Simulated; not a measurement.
# S4As3SbNi4, PBE: a self-consistent calculation at fixed positions

Program: an electronic-structure code (development build), plane waves with its own PAW datasets. The cell is a crystal's, with a point defect. It was generated, and needn't be a real material.

## Input

Lengths are in Å, energies in eV and positions fractional. Keys for the starting density, mixing and convergence are left out.

```yaml
crystal:
  lattice:
    - [5.774277, 0.001784, 0.087257]
    - [0.001784, 5.783617, -0.07111]
    - [0.087257, -0.07111, 5.847228]
  atoms:
    - { symbol: S, position: [0.657269, 0.648004, 0.662603] }
    - { symbol: S, position: [0.907361, 0.351361, 0.142892] }
    - { symbol: S, position: [0.128443, 0.854999, 0.358025] }
    - { symbol: S, position: [0.376851, 0.130315, 0.900146] }
    - { symbol: As, position: [0.404254, 0.42062, 0.41897] }
    - { symbol: Sb, position: [0.066643, 0.590487, 0.888233] }
    - { symbol: As, position: [0.897398, 0.0905, 0.572247] }
    - { symbol: As, position: [0.623709, 0.873704, 0.086037] }
    - { symbol: Ni, position: [0.008807, 0.975895, 0.002959] }
    - { symbol: Ni, position: [0.528492, 0.01997, 0.526425] }
    - { symbol: Ni, position: [0.474517, 0.509524, 0.011829] }
    - { symbol: Ni, position: [0.033168, 0.511211, 0.481666] }
kpoints:
  mp_grid: { grid: [3, 3, 3], shift: [0.5, 0.5, 0.5] }
magnetization:
  spin_polarized: false
scf:
  occupations: { method: fermi_dirac }
  lower_state_search: "off"
hamiltonian:
  pseudopotentials: { kind: paw }
  xc: pbe
basis:
  ecutwfc: 420
```

## Result

- Free energy: -48021.1846 eV per cell, -4001.7654 eV per atom (its zero depends on the PAW datasets)
- Energy extrapolated to zero smearing: -48021.0784 eV per cell
- Valence electrons: 156
- k-points at the start of the run: 14
- Spin: not polarised

Electrons near each atom are the smooth valence density's integral over a sphere (radii in Å: S 1.32, As 1.40, Sb 1.40, Ni 1.38). The spheres may overlap, only waves up to 11 Å⁻¹ are summed, and the values aren't ionic charges.

| Atom | Electrons |
|---|---|
| S 1 | 5.38 |
| S 2 | 5.53 |
| S 3 | 5.49 |
| S 4 | 5.37 |
| As 5 | 14.07 |
| Sb 6 | 13.45 |
| As 7 | 14.18 |
| As 8 | 14.07 |
| Ni 9 | 18.00 |
| Ni 10 | 17.71 |
| Ni 11 | 17.83 |
| Ni 12 | 18.15 |

Long-wave Fourier components of the smooth valence density, as its integral over the cell times exp(-iG·r), in electrons:

| h k l | d, Å | Re | Im |
|---|---|---|---|
| 0 0 1 | 5.844 | -0.76 | -0.57 |
| 0 1 0 | 5.782 | -1.60 | 5.61 |
| 1 0 0 | 5.772 | 3.12 | 0.35 |
| 1 0 1 | 4.170 | -2.05 | 7.93 |
| 0 1 -1 | 4.162 | 0.59 | 14.9 |
| 1 1 0 | 4.088 | -1.01 | 25.4 |
| 1 -1 0 | 4.083 | 4.24 | 19.1 |
| 0 1 1 | 4.061 | 0.80 | 22.6 |
| 1 0 -1 | 4.046 | 1.69 | -8.85 |
| 1 -1 1 | 3.409 | 36.5 | -10.8 |
| 1 1 1 | 3.356 | 23.7 | -11.4 |
| 1 1 -1 | 3.343 | 25.5 | -6.47 |
| 1 -1 -1 | 3.288 | 29.8 | 2.27 |
| 0 0 2 | 2.922 | 68.3 | -3.28 |

This state isn't known to be the ground state.
